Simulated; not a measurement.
# AuF6Rb2, PBE: a self-consistent calculation at fixed positions

Program: an electronic-structure code (development build), plane waves with its own PAW datasets. The cell is a known structure type with other elements put in, then strained and with its atoms displaced. It was generated, and needn't be a real material.

## Input

Lengths are in Å, energies in eV and positions fractional. Keys for the starting density, mixing and convergence are left out.

```yaml
crystal:
  lattice:
    - [0.181447, 4.432754, 4.316958]
    - [4.37813, 0.031628, 4.466777]
    - [4.343544, 4.547986, 0.066214]
  atoms:
    - { symbol: Au, position: [0.006252, 0.987684, 0.003168] }
    - { symbol: F, position: [0.786586, 0.205696, 0.205449] }
    - { symbol: F, position: [0.219685, 0.795225, 0.2131] }
    - { symbol: F, position: [0.219422, 0.783214, 0.784867] }
    - { symbol: F, position: [0.794915, 0.214591, 0.792781] }
    - { symbol: F, position: [0.211382, 0.205267, 0.79251] }
    - { symbol: F, position: [0.77662, 0.797889, 0.217037] }
    - { symbol: Rb, position: [0.258158, 0.241926, 0.262345] }
    - { symbol: Rb, position: [0.736572, 0.753317, 0.755] }
kpoints:
  mp_grid: { grid: [4, 4, 4], shift: [0.0, 0.5, 0.0] }
magnetization:
  spin_polarized: false
scf:
  occupations: { method: fermi_dirac, width: 0.0128 }
  lower_state_search: "off"
hamiltonian:
  pseudopotentials: { kind: paw }
  xc: pbe
basis:
  ecutwfc: 420
```

## Result

- Free energy: -24531.5977 eV per cell, -2725.7331 eV per atom (its zero depends on the PAW datasets)
- Energy extrapolated to zero smearing: -24531.5949 eV per cell
- Valence electrons: 79
- k-points at the start of the run: 32
- Spin: not polarised

Electrons near each atom are the smooth valence density's integral over a sphere (radii in Å: Au 1.40, F 0.96, Rb 1.40). The spheres may overlap, only waves up to 11 Å⁻¹ are summed, and the values aren't ionic charges.

| Atom | Electrons |
|---|---|
| Au 1 | 19.73 |
| F 2 | 6.81 |
| F 3 | 6.76 |
| F 4 | 6.80 |
| F 5 | 6.76 |
| F 6 | 6.78 |
| F 7 | 6.79 |
| Rb 8 | 7.44 |
| Rb 9 | 7.44 |

Long-wave Fourier components of the smooth valence density, as its integral over the cell times exp(-iG·r), in electrons:

| h k l | d, Å | Re | Im |
|---|---|---|---|
| 1 1 1 | 5.151 | 26.1 | 0.14 |
| 0 1 0 | 5.099 | 25.9 | 1.17 |
| 0 0 1 | 5.039 | 24.5 | -0.33 |
| 1 0 0 | 4.867 | 22.6 | -0.71 |
| 1 0 1 | 4.472 | 16.6 | 0.56 |
| 1 1 0 | 4.354 | 16.7 | -0.91 |
| 0 1 1 | 4.264 | 16.7 | -0.55 |
| 0 1 -1 | 3.152 | 12.3 | 1.76 |
| 1 1 2 | 3.140 | 12.3 | -0.67 |
| 1 2 1 | 3.127 | 12.6 | -1.02 |
| 2 1 1 | 3.089 | 11.5 | 1.05 |
| 1 -1 0 | 3.034 | 11.2 | -0.14 |
| 1 0 -1 | 2.972 | 10.9 | -0.13 |
| 1 0 2 | 2.706 | 9.91 | -0.27 |

This state isn't known to be the ground state.
